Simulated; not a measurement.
# Li3B4O9, r2SCAN: a self-consistent calculation at fixed positions

Program: an electronic-structure code (development build), plane waves with its own PAW datasets. The cell is a known structure type with other elements put in, then strained and with its atoms displaced. It was generated, and needn't be a real material.

## Input

Lengths are in Å, energies in eV and positions fractional. Keys for the starting density, mixing and convergence are left out.

```yaml
crystal:
  lattice:
    - [4.752508, 0.004675, 0.016123]
    - [-2.372205, 4.195152, 0.004444]
    - [-2.352735, 1.41668, 6.453704]
  atoms:
    - { symbol: Li, position: [0.020464, 0.011852, 0.974472] }
    - { symbol: Li, position: [0.232955, 0.901505, 0.481668] }
    - { symbol: Li, position: [0.562216, 0.461375, 0.71619] }
    - { symbol: B, position: [0.409628, 0.57777, 0.252983] }
    - { symbol: B, position: [0.871008, 0.105023, 0.607761] }
    - { symbol: B, position: [0.709198, 0.234222, 0.212503] }
    - { symbol: B, position: [0.268029, 0.71764, 0.889488] }
    - { symbol: O, position: [0.099815, 0.365673, 0.740674] }
    - { symbol: O, position: [0.604902, 0.992926, 0.751719] }
    - { symbol: O, position: [0.04344, 0.870174, 0.736156] }
    - { symbol: O, position: [0.06956, 0.23456, 0.41388] }
    - { symbol: O, position: [0.718871, 0.450607, 0.372543] }
    - { symbol: O, position: [0.573517, 0.913769, 0.369341] }
    - { symbol: O, position: [0.045277, 0.41267, 0.070405] }
    - { symbol: O, position: [0.600746, 0.562399, 0.090077] }
    - { symbol: O, position: [0.447701, 0.949831, 0.11701] }
kpoints:
  mp_grid: { grid: [5, 5, 3], shift: [0.0, 0.0, 0.5] }
magnetization:
  spin_polarized: false
scf:
  occupations: { method: gaussian, width: 0.0545 }
  lower_state_search: "off"
hamiltonian:
  pseudopotentials: { kind: paw }
  xc: r2scan
basis:
  ecutwfc: 500
```

## Result

- Free energy: -6349.6743 eV per cell, -396.8546 eV per atom (its zero depends on the PAW datasets)
- Energy extrapolated to zero smearing: -6349.6694 eV per cell
- Valence electrons: 75
- k-points at the start of the run: 38
- Spin: not polarised

Electrons near each atom are the smooth valence density's integral over a sphere (radii in Å: Li 1.40, B 1.15, O 0.95). The spheres may overlap, only waves up to 11 Å⁻¹ are summed, and the values aren't ionic charges.

| Atom | Electrons |
|---|---|
| Li 1 | 3.62 |
| Li 2 | 3.28 |
| Li 3 | 2.75 |
| B 4 | 3.09 |
| B 5 | 3.63 |
| B 6 | 3.77 |
| B 7 | 3.00 |
| O 8 | 5.74 |
| O 9 | 5.69 |
| O 10 | 5.90 |
| O 11 | 5.73 |
| O 12 | 5.63 |
| O 13 | 5.83 |
| O 14 | 5.71 |
| O 15 | 5.66 |
| O 16 | 5.87 |

Long-wave Fourier components of the smooth valence density, as its integral over the cell times exp(-iG·r), in electrons:

| h k l | d, Å | Re | Im |
|---|---|---|---|
| 0 0 1 | 6.457 | 0.56 | -2.22 |
| 0 1 0 | 4.097 | 2.55 | -2.87 |
| 1 0 0 | 4.055 | 0.00 | 2.33 |
| 1 -1 -1 | 4.039 | -1.45 | -2.86 |
| 0 1 1 | 3.860 | -6.19 | 10.5 |
| 1 -1 0 | 3.805 | -5.43 | 9.79 |
| 1 0 -1 | 3.794 | -7.27 | -13.1 |
| 0 0 2 | 3.229 | -6.60 | -0.50 |
| 0 1 -1 | 3.163 | -2.88 | -1.96 |
| 1 0 1 | 3.160 | 2.72 | 7.10 |
| 1 -1 -2 | 3.139 | 3.27 | -2.20 |
| 0 1 2 | 2.856 | -0.46 | 1.87 |
| 1 -1 1 | 2.831 | -1.19 | 3.36 |
| 1 0 -2 | 2.816 | 5.52 | -5.09 |

This state isn't known to be the ground state.
